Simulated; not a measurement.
# Ni2Yb2, r2SCAN +U with spin-orbit coupling: a self-consistent calculation at fixed positions

Program: an electronic-structure code (development build), plane waves with its own PAW datasets. The cell is a known structure type with other elements put in, then strained and with its atoms displaced. It was generated, and needn't be a real material.

## Input

Lengths are in Å, energies in eV and positions fractional. Keys for the starting density, mixing and convergence are left out.

```yaml
crystal:
  lattice:
    - [3.622135, 0.026426, -0.104003]
    - [1.770891, -5.203344, -0.076046]
    - [0.130513, -0.019847, -4.355746]
  atoms:
    - { symbol: Ni, position: [0.046619, 0.864926, 0.740725], spin: 2, spin_axis: [0.02995, -0.00455, -0.99954] }
    - { symbol: Ni, position: [0.96393, 0.139712, 0.284323], spin: -2, spin_axis: [0.02995, -0.00455, -0.99954] }
    - { symbol: Yb, position: [0.413376, 0.28732, 0.745005], spin: 1, spin_axis: [0.02995, -0.00455, -0.99954] }
    - { symbol: Yb, position: [0.663398, 0.707142, 0.226647], spin: -1, spin_axis: [0.02995, -0.00455, -0.99954] }
kpoints:
  mp_grid: { grid: [5, 4, 4], shift: [0.5, 0.0, 0.5] }
magnetization:
  noncollinear: true
  spin_orbit: true
scf:
  occupations: { method: fermi_dirac }
hamiltonian:
  pseudopotentials: { kind: paw_fr }
  xc: r2scan
  hubbard:
    projectors: all-electron-ortho-atomic
    sites:
      - { species: Ni, l: d, u_eff: 2.05 }
      - { species: Yb, l: f, u_eff: 5.82 }
basis:
  ecutwfc: 500
```

## Result

- Free energy: -39248.7738 eV per cell, -9812.1935 eV per atom (its zero depends on the PAW datasets)
- Energy extrapolated to zero smearing: -39248.7165 eV per cell
- Valence electrons: 84
- k-points at the start of the run: 80
- Spin: spinor wavefunctions
- Total spin moment of the cell: about (0.0, 0.0, -0.5) μB

Electrons near each atom are the smooth valence density's integral over a sphere (radii in Å: Ni 1.38, Yb 1.40). The spheres may overlap, only waves up to 11 Å⁻¹ are summed, and the values aren't ionic charges. The spin moments are the program's own, under a smooth weight round each atom that overlaps its neighbours', so an atom can show some of a neighbour's spin and they needn't add up to the total.

| Atom | Electrons | Spin moment (x, y, z), μB |
|---|---|---|
| Ni 1 | 17.64 | 0.00, 0.00, -0.01 |
| Ni 2 | 17.64 | 0.00, 0.00, -0.01 |
| Yb 3 | 21.98 | 0.01, 0.00, -0.48 |
| Yb 4 | 22.17 | 0.00, 0.00, 0.00 |

Eigenvalues of the Hubbard occupation matrices (spin and orbital together):

- Ni 1 3d: 0.87 0.87 0.88 0.89 0.90 0.90 0.92 0.93 0.94 0.94
- Ni 2 3d: 0.87 0.87 0.88 0.88 0.90 0.91 0.92 0.92 0.93 0.94
- Yb 3 4f: 0.40 1.00 1.00 1.00 1.00 1.00 1.00 1.00 1.00 1.00 1.00 1.00 1.00 1.00
- Yb 4 4f: 0.98 0.98 0.98 0.98 0.99 0.99 0.99 0.99 1.00 1.00 1.00 1.00 1.00 1.00

Long-wave Fourier components of the smooth valence density, as its integral over the cell times exp(-iG·r), in electrons:

| h k l | d, Å | Re | Im |
|---|---|---|---|
| 0 1 0 | 5.216 | 11.0 | -0.39 |
| 0 0 1 | 4.350 | -2.04 | 0.40 |
| 1 0 0 | 3.434 | 3.89 | 5.20 |
| 1 1 0 | 3.401 | 6.32 | 2.69 |
| 0 1 1 | 3.357 | 8.91 | 5.89 |
| 0 1 -1 | 3.325 | -15.0 | 3.62 |
| 1 0 1 | 2.767 | 23.8 | -3.36 |
| 1 1 1 | 2.759 | -45.0 | 6.04 |
| 1 0 -1 | 2.629 | -31.2 | 6.71 |
| 0 2 0 | 2.608 | -30.4 | -0.89 |
| 1 1 -1 | 2.607 | 35.1 | -7.40 |
| 1 -1 0 | 2.526 | 35.2 | -6.55 |
| 1 2 0 | 2.488 | 29.8 | -5.92 |
| 0 2 1 | 2.247 | -36.0 | 0.78 |

This state isn't known to be the ground state.
